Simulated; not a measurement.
# Cd2Cu2F8, a composed functional: a self-consistent calculation at fixed positions

Program: an electronic-structure code (development build), plane waves with its own PAW datasets. The cell is strained, with displaced atoms. It was generated, and needn't be a real material.

## Input

Lengths are in Å, energies in eV and positions fractional. Keys for the starting density, mixing and convergence are left out.

```yaml
crystal:
  lattice:
    - [0.149615, 5.402421, 0.016916]
    - [5.153625, 0.149615, -0.00269]
    - [2.654225, 2.759636, -5.200059]
  atoms:
    - { symbol: Cd, position: [0.246719, 0.268169, 0.50047] }
    - { symbol: Cd, position: [0.76094, 0.749582, 0.504663] }
    - { symbol: Cu, position: [0.491905, 0.997249, 0.008823] }
    - { symbol: Cu, position: [0.997136, 0.493123, 0.998255] }
    - { symbol: F, position: [0.809055, 0.298822, 0.744104] }
    - { symbol: F, position: [0.30792, 0.443389, 0.757113] }
    - { symbol: F, position: [0.427208, 0.952001, 0.744411] }
    - { symbol: F, position: [0.933527, 0.832245, 0.729295] }
    - { symbol: F, position: [0.69858, 0.558801, 0.252409] }
    - { symbol: F, position: [0.208821, 0.677681, 0.258328] }
    - { symbol: F, position: [0.055848, 0.182461, 0.267044] }
    - { symbol: F, position: [0.553381, 0.063675, 0.260929] }
kpoints:
  mp_grid: { grid: [4, 4, 4], shift: [0.5, 0.0, 0.5] }
magnetization:
  spin_polarized: false
scf:
  occupations: { method: fermi_dirac }
  lower_state_search: "off"
hamiltonian:
  pseudopotentials: { kind: paw }
  xc: { exchange: r2scan, correlation: pbesol }
basis:
  ecutwfc: 500
```

## Result

- Free energy: -36317.8925 eV per cell, -3026.4910 eV per atom (its zero depends on the PAW datasets)
- Energy extrapolated to zero smearing: -36317.7671 eV per cell
- Valence electrons: 134
- k-points at the start of the run: 32
- Spin: not polarised

Electrons near each atom are the smooth valence density's integral over a sphere (radii in Å: Cd 1.40, Cu 1.40, F 0.96). The spheres may overlap, only waves up to 11 Å⁻¹ are summed, and the values aren't ionic charges.

| Atom | Electrons |
|---|---|
| Cd 1 | 18.64 |
| Cd 2 | 18.53 |
| Cu 3 | 18.72 |
| Cu 4 | 18.96 |
| F 5 | 6.76 |
| F 6 | 6.77 |
| F 7 | 6.75 |
| F 8 | 6.75 |
| F 9 | 6.75 |
| F 10 | 6.78 |
| F 11 | 6.75 |
| F 12 | 6.75 |

Long-wave Fourier components of the smooth valence density, as its integral over the cell times exp(-iG·r), in electrons:

| h k l | d, Å | Re | Im |
|---|---|---|---|
| 0 0 1 | 5.207 | -2.84 | -0.20 |
| 1 0 0 | 4.803 | 1.20 | -1.04 |
| 1 0 1 | 4.779 | -2.89 | 0.80 |
| 0 1 1 | 4.617 | 0.87 | -0.22 |
| 0 1 0 | 4.612 | -0.76 | -1.46 |
| 1 1 1 | 3.835 | -9.22 | -3.51 |
| 1 -1 0 | 3.623 | -8.24 | 1.65 |
| 1 1 0 | 3.093 | -55.3 | 0.34 |
| 1 1 2 | 3.083 | -56.5 | 2.34 |
| 1 -1 -1 | 2.981 | -55.2 | -2.39 |
| 1 -1 1 | 2.967 | -55.0 | 0.96 |
| 1 0 -1 | 2.928 | -1.71 | -2.23 |
| 1 0 2 | 2.911 | 4.11 | 0.93 |
| 0 1 2 | 2.880 | 0.24 | -1.83 |

This state isn't known to be the ground state.
